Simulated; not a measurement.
# Au2Y2O4Li4Sn2Cu2, a composed functional +U: a self-consistent calculation at fixed positions

Program: an electronic-structure code (development build), plane waves with its own PAW datasets. The cell is a stack of two films. It was generated, and needn't be a real material.

## Input

Lengths are in Å, energies in eV and positions fractional. Keys for the starting density, mixing and convergence are left out.

```yaml
crystal:
  lattice:
    - [4.00497, -0.001296, -0.000812]
    - [2.001361, 3.468049, -8.8e-05]
    - [-0.0039, 0.001763, 19.236745]
  atoms:
    - { symbol: Au, position: [0.348212, 0.886332, 0.039147] }
    - { symbol: Au, position: [0.717963, 0.18153, 0.300162] }
    - { symbol: "Y", position: [0.038575, 0.545912, 0.423194] }
    - { symbol: "Y", position: [0.983365, 0.551126, 0.16769] }
    - { symbol: O, position: [0.355081, 0.861791, 0.465026] }
    - { symbol: O, position: [0.700579, 0.180729, 0.210179] }
    - { symbol: O, position: [0.331721, 0.855693, 0.134386] }
    - { symbol: O, position: [0.6567, 0.203471, 0.381777] }
    - { symbol: Li, position: [0.642164, 0.044998, 0.591476] }
    - { symbol: Li, position: [0.961762, 0.394884, 0.836904] }
    - { symbol: Sn, position: [0.317329, 0.656491, 0.714582] }
    - { symbol: Sn, position: [0.66476, 0.995169, 0.943975] }
    - { symbol: Cu, position: [3.2e-05, 0.340232, 0.661809] }
    - { symbol: Cu, position: [0.259728, 0.725971, 0.889466] }
    - { symbol: Li, position: [0.258012, 0.697191, 0.549577] }
    - { symbol: Li, position: [0.616615, 0.022457, 0.76709] }
kpoints:
  mp_grid: { grid: [5, 5, 1], shift: [0.0, 0.0, 0.0] }
magnetization:
  spin_polarized: false
scf:
  occupations: { method: gaussian, width: 0.1404 }
  lower_state_search: "off"
hamiltonian:
  pseudopotentials: { kind: paw }
  xc: { exchange: r2scan, correlation: pbe }
  hubbard:
    projectors: all-electron-ortho-atomic
    sites: [{ species: Cu, l: d, u_eff: 2.31 }]
basis:
  ecutwfc: 500
```

## Result

- Free energy: -62474.9985 eV per cell, -3904.6874 eV per atom (its zero depends on the PAW datasets)
- Energy extrapolated to zero smearing: -62474.9782 eV per cell
- Valence electrons: 162
- k-points at the start of the run: 13
- Spin: not polarised

Electrons near each atom are the smooth valence density's integral over a sphere (radii in Å: Au 1.40, Y 1.40, O 0.95, Li 1.40, Sn 1.40, Cu 1.40). The spheres may overlap, only waves up to 11 Å⁻¹ are summed, and the values aren't ionic charges.

| Atom | Electrons |
|---|---|
| Au 1 | 18.31 |
| Au 2 | 19.70 |
| Y 3 | 8.73 |
| Y 4 | 8.72 |
| O 5 | 5.66 |
| O 6 | 5.97 |
| O 7 | 5.84 |
| O 8 | 6.24 |
| Li 9 | 2.63 |
| Li 10 | 2.82 |
| Sn 11 | 12.47 |
| Sn 12 | 12.51 |
| Cu 13 | 18.67 |
| Cu 14 | 18.70 |
| Li 15 | 3.07 |
| Li 16 | 3.01 |

Eigenvalues of the Hubbard occupation matrices (for one spin):

- Cu 13 3d: 0.97 0.97 0.98 0.99 0.99
- Cu 14 3d: 0.97 0.98 0.98 0.99 0.99

Long-wave Fourier components of the smooth valence density, as its integral over the cell times exp(-iG·r), in electrons:

| h k l | d, Å | Re | Im |
|---|---|---|---|
| 0 0 1 | 19.237 | 14.4 | 1.98 |
| 0 0 2 | 9.618 | -5.50 | 4.81 |
| 0 0 3 | 6.412 | 24.7 | 3.22 |
| 0 0 4 | 4.809 | -14.7 | 29.9 |
| 0 0 5 | 3.847 | -23.9 | -14.6 |
| 1 0 0 | 3.470 | -2.81 | -12.8 |
| 0 1 0 | 3.469 | 8.73 | 8.78 |
| 1 1 0 | 3.467 | 20.3 | -3.59 |
| 1 0 -1 | 3.415 | -41.9 | -24.1 |
| 1 0 1 | 3.414 | 9.79 | -6.08 |
| 0 1 1 | 3.414 | 3.49 | 12.8 |
| 0 1 -1 | 3.413 | 34.6 | 42.5 |
| 1 1 -1 | 3.413 | -6.52 | -2.46 |
| 1 1 1 | 3.412 | 18.8 | -7.39 |

This state isn't known to be the ground state.
